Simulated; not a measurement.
# Ag9Fe9Se18, r2SCAN: a self-consistent calculation at fixed positions

Program: an electronic-structure code (development build), plane waves with its own PAW datasets. The cell is a slab in vacuum. It was generated, and needn't be a real material.

## Input

Lengths are in Å, energies in eV and positions fractional. Keys for the starting density, mixing and convergence are left out.

```yaml
crystal:
  lattice:
    - [5.266653, 0.0, 0.0]
    - [-0.101583, -7.047724, 0.0]
    - [0.0, 0.0, 26.657043]
  atoms:
    - { symbol: Ag, position: [0.976328, 0.114571, 0.055516] }
    - { symbol: Ag, position: [0.9801, 0.622356, 0.28588] }
    - { symbol: Ag, position: [0.938951, 0.12574, 0.509694] }
    - { symbol: Fe, position: [0.50558, 0.869047, 0.170247] }
    - { symbol: Fe, position: [0.449981, 0.37355, 0.398198] }
    - { symbol: Fe, position: [0.44438, 0.883819, 0.629178] }
    - { symbol: Fe, position: [0.502296, 0.632037, 0.05163] }
    - { symbol: Fe, position: [0.479201, 0.122685, 0.287393] }
    - { symbol: Fe, position: [0.455984, 0.627703, 0.509181] }
    - { symbol: Fe, position: [0.489879, 0.35906, 0.16793] }
    - { symbol: Fe, position: [0.46346, 0.878052, 0.394579] }
    - { symbol: Fe, position: [0.470109, 0.367384, 0.626838] }
    - { symbol: Se, position: [0.741403, 0.906588, 0.096358] }
    - { symbol: Se, position: [0.728395, 0.386679, 0.323683] }
    - { symbol: Se, position: [0.688867, 0.87157, 0.552826] }
    - { symbol: Se, position: [0.75268, 0.378419, 0.095565] }
    - { symbol: Se, position: [0.712474, 0.853302, 0.318825] }
    - { symbol: Se, position: [0.693326, 0.377224, 0.550094] }
    - { symbol: Se, position: [0.72551, 0.606498, 0.21117] }
    - { symbol: Se, position: [0.704429, 0.129063, 0.43693] }
    - { symbol: Se, position: [0.70391, 0.617429, 0.663694] }
    - { symbol: Se, position: [0.266726, 0.383258, 0.023128] }
    - { symbol: Se, position: [0.238234, 0.873265, 0.244117] }
    - { symbol: Se, position: [0.219017, 0.369935, 0.479891] }
    - { symbol: Se, position: [0.246416, 0.117628, 0.132285] }
    - { symbol: Se, position: [0.210499, 0.651822, 0.366849] }
    - { symbol: Se, position: [0.209261, 0.127136, 0.589406] }
    - { symbol: Se, position: [0.255868, 0.881426, 0.017607] }
    - { symbol: Se, position: [0.243182, 0.373264, 0.249304] }
    - { symbol: Se, position: [0.204778, 0.861218, 0.475003] }
    - { symbol: Ag, position: [0.226323, 0.640717, 0.134448] }
    - { symbol: Ag, position: [0.223005, 0.129029, 0.360276] }
    - { symbol: Ag, position: [0.212988, 0.621038, 0.588412] }
    - { symbol: Ag, position: [0.738621, 0.118615, 0.205991] }
    - { symbol: Ag, position: [0.709773, 0.602018, 0.434864] }
    - { symbol: Ag, position: [0.691324, 0.133401, 0.662428] }
kpoints:
  mp_grid: { grid: [4, 3, 1], shift: [0.5, 0.0, 0.0] }
magnetization:
  spin_polarized: false
scf:
  occupations: { method: fermi_dirac }
  lower_state_search: "off"
hamiltonian:
  pseudopotentials: { kind: paw }
  xc: r2scan
basis:
  ecutwfc: 500
```

## Result

- Free energy: -207391.5540 eV per cell, -5760.8765 eV per atom (its zero depends on the PAW datasets)
- Energy extrapolated to zero smearing: -207390.8098 eV per cell
- Valence electrons: 603
- k-points at the start of the run: 6
- Spin: not polarised

Electrons near each atom are the smooth valence density's integral over a sphere (radii in Å: Ag 1.40, Fe 1.40, Se 1.40). The spheres may overlap, only waves up to 11 Å⁻¹ are summed, and the values aren't ionic charges.

| Atom | Electrons |
|---|---|
| Ag 1 | 18.53 |
| Ag 2 | 18.67 |
| Ag 3 | 18.60 |
| Fe 4 | 16.01 |
| Fe 5 | 15.94 |
| Fe 6 | 15.71 |
| Fe 7 | 15.59 |
| Fe 8 | 15.83 |
| Fe 9 | 16.05 |
| Fe 10 | 15.88 |
| Fe 11 | 16.00 |
| Fe 12 | 15.93 |
| Se 13 | 15.28 |
| Se 14 | 15.15 |
| Se 15 | 15.05 |
| Se 16 | 15.06 |
| Se 17 | 15.16 |
| Se 18 | 15.09 |
| Se 19 | 15.11 |
| Se 20 | 15.17 |
| Se 21 | 14.93 |
| Se 22 | 14.94 |
| Se 23 | 15.07 |
| Se 24 | 15.16 |
| Se 25 | 15.09 |
| Se 26 | 15.19 |
| Se 27 | 15.08 |
| Se 28 | 14.95 |
| Se 29 | 15.06 |
| Se 30 | 15.07 |
| Ag 31 | 18.02 |
| Ag 32 | 18.22 |
| Ag 33 | 18.07 |
| Ag 34 | 18.14 |
| Ag 35 | 18.14 |
| Ag 36 | 18.14 |

Long-wave Fourier components of the smooth valence density, as the integral over the cell of the density times exp(-iG·r), in electrons:

| h k l | d, Å | Re | Im |
|---|---|---|---|
| 0 0 1 | 26.657 | -129 | -196 |
| 0 0 2 | 13.329 | 50.9 | -116 |
| 0 0 3 | 8.886 | 16.0 | -3.86 |
| 0 1 0 | 7.048 | 2.58 | -2.84 |
| 0 1 1 | 6.814 | 11.9 | -0.06 |
| 0 1 -1 | 6.814 | 4.75 | 2.32 |
| 0 0 4 | 6.664 | -36.7 | -34.7 |
| 0 1 2 | 6.230 | -6.85 | -8.62 |
| 0 1 -2 | 6.230 | 4.80 | 5.10 |
| 0 1 3 | 5.522 | -1.30 | -2.25 |
| 0 1 -3 | 5.522 | 3.82 | 3.70 |
| 0 0 5 | 5.331 | 13.6 | -48.5 |
| 1 0 0 | 5.266 | -91.6 | -13.2 |
| 1 0 1 | 5.166 | 18.0 | -0.47 |

This state isn't known to be the ground state. Spin polarisation was switched off, and a magnetic state may lie much lower.
